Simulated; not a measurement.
# Bi2Zr2Br2, a composed functional: a self-consistent calculation at fixed positions

Program: an electronic-structure code (development build), plane waves with its own PAW datasets. The cell is a known structure type with other elements put in, at an estimated volume. It was generated, and needn't be a real material.

## Input

Lengths are in Å, energies in eV and positions fractional. Keys for the starting density, mixing and convergence are left out.

```yaml
crystal:
  lattice:
    - [4.150817, 0.0, 0.0]
    - [0.0, 4.150817, 0.0]
    - [0.0, 0.0, 8.587533]
  atoms:
    - { symbol: Bi, position: [0.0, 0.5, 0.153] }
    - { symbol: Bi, position: [0.5, 0.0, 0.847] }
    - { symbol: Zr, position: [0.0, 0.0, 0.0] }
    - { symbol: Zr, position: [0.5, 0.5, 0.0] }
    - { symbol: Br, position: [0.0, 0.5, 0.65] }
    - { symbol: Br, position: [0.5, 0.0, 0.35] }
kpoints:
  mp_grid: { grid: [4, 4, 2], shift: [0.5, 0.5, 0.5] }
magnetization:
  spin_polarized: false
scf:
  occupations: { method: gaussian, width: 0.0712 }
  lower_state_search: "off"
hamiltonian:
  pseudopotentials: { kind: paw }
  xc: { exchange: { rpbe: 0.4, b88: 0.6 }, correlation: pbe }
basis:
  ecutwfc: 420
```

## Result

- Free energy: -38823.2843 eV per cell, -6470.5474 eV per atom (its zero depends on the PAW datasets)
- Energy extrapolated to zero smearing: -38823.2700 eV per cell
- Valence electrons: 68
- k-points at the start of the run: 3
- Spin: not polarised

Electrons near each atom are the smooth valence density's integral over a sphere (radii in Å: Bi 1.40, Zr 1.40, Br 1.40). The spheres may overlap, only waves up to 11 Å⁻¹ are summed, and the values aren't ionic charges.

| Atom | Electrons |
|---|---|
| Bi 1 | 13.66 |
| Bi 2 | 13.66 |
| Zr 3 | 11.15 |
| Zr 4 | 11.15 |
| Br 5 | 5.97 |
| Br 6 | 5.97 |

Long-wave Fourier components of the smooth valence density, as its integral over the cell times exp(-iG·r), in electrons:

| h k l | d, Å | Re | Im |
|---|---|---|---|
| 0 0 1 | 8.588 | 29.9 | 0.00 |
| 0 0 2 | 4.294 | 6.74 | 0.00 |
| 0 1 1 | 3.737 | 0.00 | 9.39 |
| 0 1 -1 | 3.737 | 0.00 | -9.39 |
| 1 0 1 | 3.737 | 0.00 | -9.39 |
| 1 0 -1 | 3.737 | 0.00 | 9.39 |
| 0 1 2 | 2.984 | 0.00 | 20.3 |
| 0 1 -2 | 2.984 | 0.00 | -20.3 |
| 1 0 2 | 2.984 | 0.00 | -20.3 |
| 1 0 -2 | 2.984 | 0.00 | 20.3 |
| 1 1 0 | 2.935 | -9.12 | 0.00 |
| 1 -1 0 | 2.935 | -9.12 | 0.00 |
| 0 0 3 | 2.862 | 2.13 | 0.00 |
| 1 1 1 | 2.777 | 5.36 | 0.00 |

This state isn't known to be the ground state.
